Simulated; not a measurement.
# Cu2, PBE with spin-orbit coupling: a self-consistent calculation at fixed positions

Program: an electronic-structure code (development build), plane waves with its own PAW datasets. The cell is a known structure type with other elements put in, then strained and with its atoms displaced. It was generated, and needn't be a real material.

## Input

Lengths are in Å, energies in eV and positions fractional. Keys for the starting density, mixing and convergence are left out.

```yaml
crystal:
  lattice:
    - [2.418673, 0.048312, -0.084383]
    - [1.251172, 2.139128, -0.070064]
    - [-0.159131, -0.060695, 4.596471]
  atoms:
    - { symbol: Cu, position: [0.696784, 0.632261, 0.25195], spin: 1, spin_axis: [-0.0346, -0.0132, 0.99931] }
    - { symbol: Cu, position: [0.393129, 0.275593, 0.751251], spin: 1, spin_axis: [-0.0346, -0.0132, 0.99931] }
kpoints:
  mp_grid: { grid: [9, 8, 4], shift: [0.0, 0.5, 0.0] }
magnetization:
  noncollinear: true
  spin_orbit: true
scf:
  occupations: { method: fermi_dirac, width: 0.0341 }
hamiltonian:
  pseudopotentials: { kind: paw_fr }
  xc: pbe
basis:
  ecutwfc: 420
```

## Result

- Free energy: -13250.8899 eV per cell, -6625.4450 eV per atom (its zero depends on the PAW datasets)
- Energy extrapolated to zero smearing: -13250.8888 eV per cell
- Valence electrons: 38
- k-points at the start of the run: 144
- Spin: spinor wavefunctions, with every site's spin moment under 0.01 μB

Electrons near each atom are the smooth valence density's integral over a sphere (radii in Å: Cu 1.40). The spheres may overlap, only waves up to 11 Å⁻¹ are summed, and the values aren't ionic charges.

| Atom | Electrons |
|---|---|
| Cu 1 | 18.87 |
| Cu 2 | 18.87 |

Long-wave Fourier components of the smooth valence density, as its integral over the cell times exp(-iG·r), in electrons:

| h k l | d, Å | Re | Im |
|---|---|---|---|
| 0 0 1 | 4.587 | -0.07 | 0.00 |
| 0 0 2 | 2.293 | -25.1 | 0.50 |
| 1 1 0 | 2.131 | -11.5 | -0.08 |
| 0 1 0 | 2.113 | -9.86 | -2.94 |
| 1 0 0 | 2.062 | -12.9 | 3.74 |
| 1 1 -1 | 1.989 | 19.8 | 0.34 |
| 0 1 -1 | 1.937 | -19.0 | -5.86 |
| 1 0 -1 | 1.914 | -17.2 | 4.80 |
| 0 1 1 | 1.902 | 18.9 | 5.41 |
| 1 1 1 | 1.881 | -18.9 | 0.06 |
| 1 0 1 | 1.848 | 16.6 | -5.01 |
| 1 1 -2 | 1.621 | 8.97 | 0.24 |
| 0 1 -2 | 1.573 | 7.60 | 2.43 |
| 1 0 -2 | 1.570 | 10.2 | -2.73 |

This state isn't known to be the ground state.
